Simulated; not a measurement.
# Be16O15P, r2SCAN: a self-consistent calculation at fixed positions

Program: an electronic-structure code (development build), plane waves with its own PAW datasets. The cell is a crystal's, with a point defect. It was generated, and needn't be a real material.

## Input

Lengths are in Å, energies in eV and positions fractional. Keys for the starting density, mixing and convergence are left out.

```yaml
crystal:
  lattice:
    - [5.40891698, 0.0, 0.0]
    - [-2.70445849, 4.68425951, 0.0]
    - [0.0, 0.0, 8.73540093]
  atoms:
    - { symbol: Be, position: [0.166666667, 0.833333333, 0.0] }
    - { symbol: Be, position: [0.166666667, 0.833333333, 0.5] }
    - { symbol: Be, position: [0.166666667, 0.333333333, 0.0] }
    - { symbol: Be, position: [0.166666667, 0.333333333, 0.5] }
    - { symbol: Be, position: [0.666666667, 0.833333333, 0.0] }
    - { symbol: Be, position: [0.666666667, 0.833333333, 0.5] }
    - { symbol: Be, position: [0.666666667, 0.333333333, 0.0] }
    - { symbol: Be, position: [0.666666667, 0.333333333, 0.5] }
    - { symbol: Be, position: [0.333333333, 0.666666667, 0.25] }
    - { symbol: Be, position: [0.333333333, 0.666666667, 0.75] }
    - { symbol: Be, position: [0.333333333, 0.166666667, 0.25] }
    - { symbol: Be, position: [0.333333333, 0.166666667, 0.75] }
    - { symbol: Be, position: [0.833333333, 0.666666667, 0.25] }
    - { symbol: Be, position: [0.833333333, 0.666666667, 0.75] }
    - { symbol: Be, position: [0.833333333, 0.166666667, 0.25] }
    - { symbol: Be, position: [0.833333333, 0.166666667, 0.75] }
    - { symbol: O, position: [0.166666667, 0.833333333, 0.1895] }
    - { symbol: O, position: [0.166666667, 0.833333333, 0.6895] }
    - { symbol: O, position: [0.166666667, 0.333333333, 0.1895] }
    - { symbol: O, position: [0.166666667, 0.333333333, 0.6895] }
    - { symbol: O, position: [0.666666667, 0.833333333, 0.1895] }
    - { symbol: O, position: [0.666666667, 0.833333333, 0.6895] }
    - { symbol: O, position: [0.666666667, 0.333333333, 0.1895] }
    - { symbol: O, position: [0.666666667, 0.333333333, 0.6895] }
    - { symbol: O, position: [0.333333333, 0.666666667, 0.4395] }
    - { symbol: O, position: [0.333333333, 0.666666667, 0.9395] }
    - { symbol: O, position: [0.333333333, 0.166666667, 0.4395] }
    - { symbol: O, position: [0.333333333, 0.166666667, 0.9395] }
    - { symbol: O, position: [0.833333333, 0.666666667, 0.4395] }
    - { symbol: O, position: [0.833333333, 0.666666667, 0.9395] }
    - { symbol: O, position: [0.833333333, 0.166666667, 0.4395] }
    - { symbol: P, position: [0.833333333, 0.166666667, 0.9395], spin: 1.0 }
kpoints:
  mp_grid: { grid: [4, 4, 2], shift: [0.0, 0.0, 0.0] }
magnetization:
  spin_polarized: true
scf:
  occupations: { method: fermi_dirac }
hamiltonian:
  pseudopotentials: { kind: paw }
  xc: r2scan
basis:
  ecutwfc: 500
```

## Result

- Free energy: -10820.2911 eV per cell, -338.1341 eV per atom (its zero depends on the PAW datasets)
- Energy extrapolated to zero smearing: -10820.2303 eV per cell
- Valence electrons: 127
- k-points at the start of the run: 8
- Spin: collinear
- Total spin moment of the cell: about 0.3 μB

Electrons near each atom are the smooth valence density's integral over a sphere (radii in Å: Be 1.31, O 0.95, P 1.39). The spheres may overlap, only waves up to 11 Å⁻¹ are summed, and the values aren't ionic charges. The spin moments are the program's own, from other spheres that don't overlap.

| Atom | Electrons | Spin moment, μB |
|---|---|---|
| Be 1 | 4.39 | 0.00 |
| Be 2 | 4.40 | 0.00 |
| Be 3 | 4.61 | 0.01 |
| Be 4 | 4.40 | 0.00 |
| Be 5 | 4.61 | 0.01 |
| Be 6 | 4.40 | 0.00 |
| Be 7 | 4.61 | 0.01 |
| Be 8 | 4.40 | 0.00 |
| Be 9 | 4.40 | 0.00 |
| Be 10 | 4.40 | 0.00 |
| Be 11 | 4.40 | 0.00 |
| Be 12 | 4.40 | 0.00 |
| Be 13 | 4.40 | 0.00 |
| Be 14 | 4.40 | 0.00 |
| Be 15 | 4.41 | 0.00 |
| Be 16 | 4.66 | 0.01 |
| O 17 | 5.97 | 0.00 |
| O 18 | 5.97 | 0.00 |
| O 19 | 5.97 | 0.01 |
| O 20 | 5.97 | 0.01 |
| O 21 | 5.97 | 0.01 |
| O 22 | 5.97 | 0.01 |
| O 23 | 5.97 | 0.01 |
| O 24 | 5.97 | 0.01 |
| O 25 | 5.97 | 0.00 |
| O 26 | 5.95 | 0.02 |
| O 27 | 5.97 | 0.00 |
| O 28 | 5.95 | 0.02 |
| O 29 | 5.97 | 0.00 |
| O 30 | 5.95 | 0.02 |
| O 31 | 5.97 | 0.00 |
| P 32 | 6.06 | 0.05 |

Long-wave Fourier components of the smooth valence density, as its integral over the cell times exp(-iG·r), in electrons:

| h k l | d, Å | Re | Im |
|---|---|---|---|
| 0 0 1 | 8.735 | -1.18 | -0.47 |
| 0 1 0 | 4.684 | -0.89 | 1.51 |
| 1 0 0 | 4.684 | -0.89 | -1.51 |
| 1 -1 0 | 4.684 | 0.89 | -1.51 |
| 0 0 2 | 4.368 | -1.37 | -1.35 |
| 0 1 1 | 4.128 | -1.51 | 1.20 |
| 0 1 -1 | 4.128 | -0.31 | 1.90 |
| 1 0 1 | 4.128 | -0.31 | -1.90 |
| 1 0 -1 | 4.128 | -1.51 | -1.20 |
| 1 -1 1 | 4.128 | 1.51 | -1.20 |
| 1 -1 -1 | 4.128 | 0.31 | -1.90 |
| 0 1 2 | 3.195 | -2.25 | 0.66 |
| 0 1 -2 | 3.195 | 0.52 | 2.28 |
| 1 0 2 | 3.195 | 0.52 | -2.28 |

This state isn't known to be the ground state.
